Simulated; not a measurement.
# Pd2Ga3Ce, PBE: a self-consistent calculation at fixed positions

Program: an electronic-structure code (development build), plane waves with its own PAW datasets. The cell is a crystal's, with a point defect. It was generated, and needn't be a real material.

## Input

Lengths are in Å, energies in eV and positions fractional. Keys for the starting density, mixing and convergence are left out.

```yaml
crystal:
  lattice:
    - [5.334547, 0.012582, 0.007206]
    - [-2.656377, 4.603337, 0.018286]
    - [0.00568, 0.019923, 4.243391]
  atoms:
    - { symbol: Pd, position: [0.321837, 0.66972, 0.000591] }
    - { symbol: Ga, position: [0.665341, 0.323241, 0.004793] }
    - { symbol: Ce, position: [0.992566, 0.991779, 0.99294] }
    - { symbol: Ga, position: [0.500287, 0.001807, 0.509207] }
    - { symbol: Pd, position: [0.499705, 0.491619, 0.504173] }
    - { symbol: Ga, position: [0.003547, 0.502105, 0.499138] }
kpoints:
  mp_grid: { grid: [4, 4, 4], shift: [0.0, 0.0, 0.5] }
magnetization:
  spin_polarized: false
scf:
  occupations: { method: fermi_dirac }
  lower_state_search: "off"
hamiltonian:
  pseudopotentials: { kind: paw }
  xc: pbe
basis:
  ecutwfc: 420
```

## Result

- Free energy: -31873.9937 eV per cell, -5312.3323 eV per atom (its zero depends on the PAW datasets)
- Energy extrapolated to zero smearing: -31873.8744 eV per cell
- Valence electrons: 87
- k-points at the start of the run: 32
- Spin: not polarised

Electrons near each atom are the smooth valence density's integral over a sphere (radii in Å: Pd 1.40, Ga 1.40, Ce 1.40). The spheres may overlap, only waves up to 11 Å⁻¹ are summed, and the values aren't ionic charges.

| Atom | Electrons |
|---|---|
| Pd 1 | 17.53 |
| Ga 2 | 12.29 |
| Ce 3 | 9.31 |
| Ga 4 | 12.30 |
| Pd 5 | 17.50 |
| Ga 6 | 12.29 |

Long-wave Fourier components of the smooth valence density, as its integral over the cell times exp(-iG·r), in electrons:

| h k l | d, Å | Re | Im |
|---|---|---|---|
| 1 0 0 | 4.627 | -19.1 | -3.83 |
| 0 1 0 | 4.609 | -19.1 | 2.84 |
| 1 -1 0 | 4.608 | -13.8 | 2.19 |
| 0 0 1 | 4.243 | -3.46 | 0.88 |
| 1 0 1 | 3.138 | 7.12 | -2.95 |
| 0 1 1 | 3.137 | 6.75 | 3.76 |
| 1 -1 -1 | 3.125 | -0.48 | 2.45 |
| 1 -1 1 | 3.118 | -0.84 | 2.89 |
| 1 0 -1 | 3.116 | 6.66 | -1.87 |
| 0 1 -1 | 3.107 | 7.05 | 2.45 |
| 1 1 0 | 2.668 | 16.0 | 2.51 |
| 2 -1 0 | 2.667 | 11.8 | 2.37 |
| 1 -2 0 | 2.657 | 11.9 | 0.95 |
| 2 0 0 | 2.313 | 17.5 | 0.17 |

This state isn't known to be the ground state.
